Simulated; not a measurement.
# B2Co4, a composed functional: a self-consistent calculation at fixed positions

Program: an electronic-structure code (development build), plane waves with its own PAW datasets. The cell is a known structure type with other elements put in, at an estimated volume. It was generated, and needn't be a real material.

## Input

Lengths are in Å, energies in eV and positions fractional. Keys for the starting density, mixing and convergence are left out.

```yaml
crystal:
  lattice:
    - [1.7569702, 3.043158, 0.0]
    - [-1.7569702, 3.043158, 0.0]
    - [0.0, 0.0, 4.5325796]
  atoms:
    - { symbol: B, position: [0.3333, 0.3334, 0.75] }
    - { symbol: B, position: [0.6666, 0.6667, 0.25] }
    - { symbol: Co, position: [0.0, 0.0, 0.0] }
    - { symbol: Co, position: [0.0, 0.0, 0.5] }
    - { symbol: Co, position: [0.3333, 0.3334, 0.25] }
    - { symbol: Co, position: [0.6666, 0.6667, 0.75] }
kpoints:
  mp_grid: { grid: [6, 6, 4], shift: [0.0, 0.0, 0.0] }
magnetization:
  spin_polarized: false
scf:
  occupations: { method: fermi_dirac }
  lower_state_search: "off"
hamiltonian:
  pseudopotentials: { kind: paw }
  xc: { exchange: r2scan, correlation: pbe }
basis:
  ecutwfc: 500
```

## Result

- Free energy: -20835.6008 eV per cell, -3472.6001 eV per atom (its zero depends on the PAW datasets)
- Energy extrapolated to zero smearing: -20835.4952 eV per cell
- Valence electrons: 74
- k-points at the start of the run: 39
- Spin: not polarised

Electrons near each atom are the smooth valence density's integral over a sphere (radii in Å: B 1.15, Co 1.39). The spheres may overlap, only waves up to 11 Å⁻¹ are summed, and the values aren't ionic charges.

| Atom | Electrons |
|---|---|
| B 1 | 3.09 |
| B 2 | 3.09 |
| Co 3 | 17.73 |
| Co 4 | 17.73 |
| Co 5 | 17.82 |
| Co 6 | 17.82 |

Long-wave Fourier components of the smooth valence density, as the integral over the cell of the density times exp(-iG·r), in electrons:

| h k l | d, Å | Re | Im |
|---|---|---|---|
| 0 1 0 | 3.043 | 11.3 | 0.00 |
| 1 0 0 | 3.043 | 11.3 | 0.00 |
| 1 1 0 | 3.043 | 11.4 | 0.00 |
| 0 1 1 | 2.526 | -18.1 | 0.01 |
| 0 1 -1 | 2.526 | 18.1 | -0.01 |
| 1 0 1 | 2.526 | -18.1 | -0.01 |
| 1 0 -1 | 2.526 | 18.1 | 0.01 |
| 1 1 1 | 2.526 | 18.1 | 0.00 |
| 1 1 -1 | 2.526 | -18.1 | 0.00 |
| 0 0 2 | 2.266 | -1.61 | 0.00 |
| 0 1 2 | 1.818 | 26.6 | 0.00 |
| 0 1 -2 | 1.818 | 26.6 | 0.00 |
| 1 0 2 | 1.818 | 26.6 | 0.00 |
| 1 0 -2 | 1.818 | 26.6 | 0.00 |

This state isn't known to be the ground state. Spin polarisation was switched off, and a magnetic state may lie much lower.
